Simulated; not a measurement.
# F4Cs4, r2SCAN: a self-consistent calculation at fixed positions

Program: an electronic-structure code (development build), plane waves with its own PAW datasets. The cell is a known structure type with other elements put in, at an estimated volume. It was generated, and needn't be a real material. It carries a charge of +1 e.

## Input

Lengths are in Å, energies in eV and positions fractional. Keys for the starting density, mixing and convergence are left out.

```yaml
crystal:
  lattice:
    - [5.957693, 0.0, 0.0]
    - [0.0, 7.007023, 0.0]
    - [0.0, 0.0, 5.965507]
  atoms:
    - { symbol: F, position: [0.25, 0.86, 0.67] }
    - { symbol: F, position: [0.75, 0.86, 0.33] }
    - { symbol: Cs, position: [0.25, 0.4877, 0.7348] }
    - { symbol: Cs, position: [0.75, 0.4877, 0.2652] }
    - { symbol: Cs, position: [0.25, 0.0, 0.2425] }
    - { symbol: Cs, position: [0.75, 0.0, 0.7575] }
    - { symbol: F, position: [0.25, 0.52, 0.2] }
    - { symbol: F, position: [0.75, 0.52, 0.8] }
kpoints:
  mp_grid: { grid: [3, 3, 3], shift: [0.0, 0.5, 0.5] }
magnetization:
  spin_polarized: false
scf:
  occupations: { method: methfessel_paxton, width: 0.064 }
  lower_state_search: "off"
hamiltonian:
  pseudopotentials: { kind: paw }
  xc: r2scan
total_charge: 1
basis:
  ecutwfc: 500
```

## Result

- Free energy: -25993.9051 eV per cell, -3249.2381 eV per atom (its zero depends on the PAW datasets)
- Energy extrapolated to zero smearing: -25993.9024 eV per cell
- Valence electrons: 63
- k-points at the start of the run: 8
- Spin: not polarised

Electrons near each atom are the smooth valence density's integral over a sphere (radii in Å: F 0.96, Cs 1.40). The spheres may overlap, only waves up to 11 Å⁻¹ are summed, and the values aren't ionic charges.

| Atom | Electrons |
|---|---|
| F 1 | 6.62 |
| F 2 | 6.62 |
| Cs 3 | 6.66 |
| Cs 4 | 6.66 |
| Cs 5 | 6.65 |
| Cs 6 | 6.65 |
| F 7 | 6.59 |
| F 8 | 6.59 |

Long-wave Fourier components of the smooth valence density, as the integral over the cell of the density times exp(-iG·r), in electrons:

| h k l | d, Å | Re | Im |
|---|---|---|---|
| 0 1 0 | 7.007 | -4.91 | 11.3 |
| 0 0 1 | 5.965 | -2.99 | 0.00 |
| 0 1 1 | 4.542 | -6.40 | -4.28 |
| 0 1 -1 | 4.542 | -6.40 | -4.28 |
| 1 0 1 | 4.215 | -0.96 | 0.00 |
| 1 0 -1 | 4.215 | 0.96 | 0.00 |
| 1 1 1 | 3.612 | 1.83 | 6.10 |
| 1 1 -1 | 3.612 | -1.83 | -6.10 |
| 1 -1 1 | 3.612 | 1.83 | -6.10 |
| 1 -1 -1 | 3.612 | -1.83 | 6.10 |
| 0 2 0 | 3.503 | 25.0 | 10.1 |
| 0 2 1 | 3.021 | 4.05 | -6.24 |
| 0 2 -1 | 3.021 | 4.05 | -6.24 |
| 0 0 2 | 2.983 | -26.6 | 0.00 |

This state isn't known to be the ground state.
